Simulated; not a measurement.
# RbPd2, PBE: a self-consistent calculation at fixed positions

Program: an electronic-structure code (development build), plane waves with its own PAW datasets. The cell is disordered. It was generated, and needn't be a real material.

## Input

Lengths are in Å, energies in eV and positions fractional. Keys for the starting density, mixing and convergence are left out.

```yaml
crystal:
  lattice:
    - [4.791655, 0.475355, 0.928092]
    - [0.527237, 4.298043, -0.3886]
    - [1.015489, -0.592006, 3.871657]
  atoms:
    - { symbol: Rb, position: [0.266317, 0.0432, 0.171957] }
    - { symbol: Pd, position: [0.649335, 0.508999, 0.327068] }
    - { symbol: Pd, position: [0.964886, 0.713216, 0.757556] }
kpoints:
  mp_grid: { grid: [4, 5, 5], shift: [0.5, 0.5, 0.0] }
magnetization:
  spin_polarized: false
scf:
  occupations: { method: fermi_dirac }
  lower_state_search: "off"
hamiltonian:
  pseudopotentials: { kind: paw }
  xc: pbe
basis:
  ecutwfc: 420
```

## Result

- Free energy: -17211.2607 eV per cell, -5737.0869 eV per atom (its zero depends on the PAW datasets)
- Energy extrapolated to zero smearing: -17211.2360 eV per cell
- Valence electrons: 45
- k-points at the start of the run: 50
- Spin: not polarised

Electrons near each atom are the smooth valence density's integral over a sphere (radii in Å: Rb 1.40, Pd 1.40). The spheres may overlap, only waves up to 11 Å⁻¹ are summed, and the values aren't ionic charges.

| Atom | Electrons |
|---|---|
| Rb 1 | 7.58 |
| Pd 2 | 17.13 |
| Pd 3 | 17.16 |

Long-wave Fourier components of the smooth valence density, as its integral over the cell times exp(-iG·r), in electrons:

| h k l | d, Å | Re | Im |
|---|---|---|---|
| 1 0 0 | 4.243 | 4.94 | 8.96 |
| 0 1 0 | 4.045 | -11.9 | 13.0 |
| 1 0 1 | 3.679 | 6.14 | 13.2 |
| 1 1 0 | 3.532 | -0.43 | -3.87 |
| 0 0 1 | 3.499 | -3.12 | -2.89 |
| 0 1 -1 | 3.189 | 19.9 | -4.55 |
| 1 -1 1 | 2.806 | -2.75 | -5.26 |
| 1 1 1 | 2.645 | -23.4 | -5.46 |
| 1 -1 0 | 2.555 | 6.84 | -21.0 |
| 2 0 1 | 2.376 | -11.0 | 18.0 |
| 1 1 -1 | 2.353 | 14.5 | 10.4 |
| 0 1 1 | 2.311 | -3.63 | 3.46 |
| 1 0 -1 | 2.233 | 0.54 | -17.6 |
| 2 1 1 | 2.183 | -1.28 | -8.88 |

This state isn't known to be the ground state.
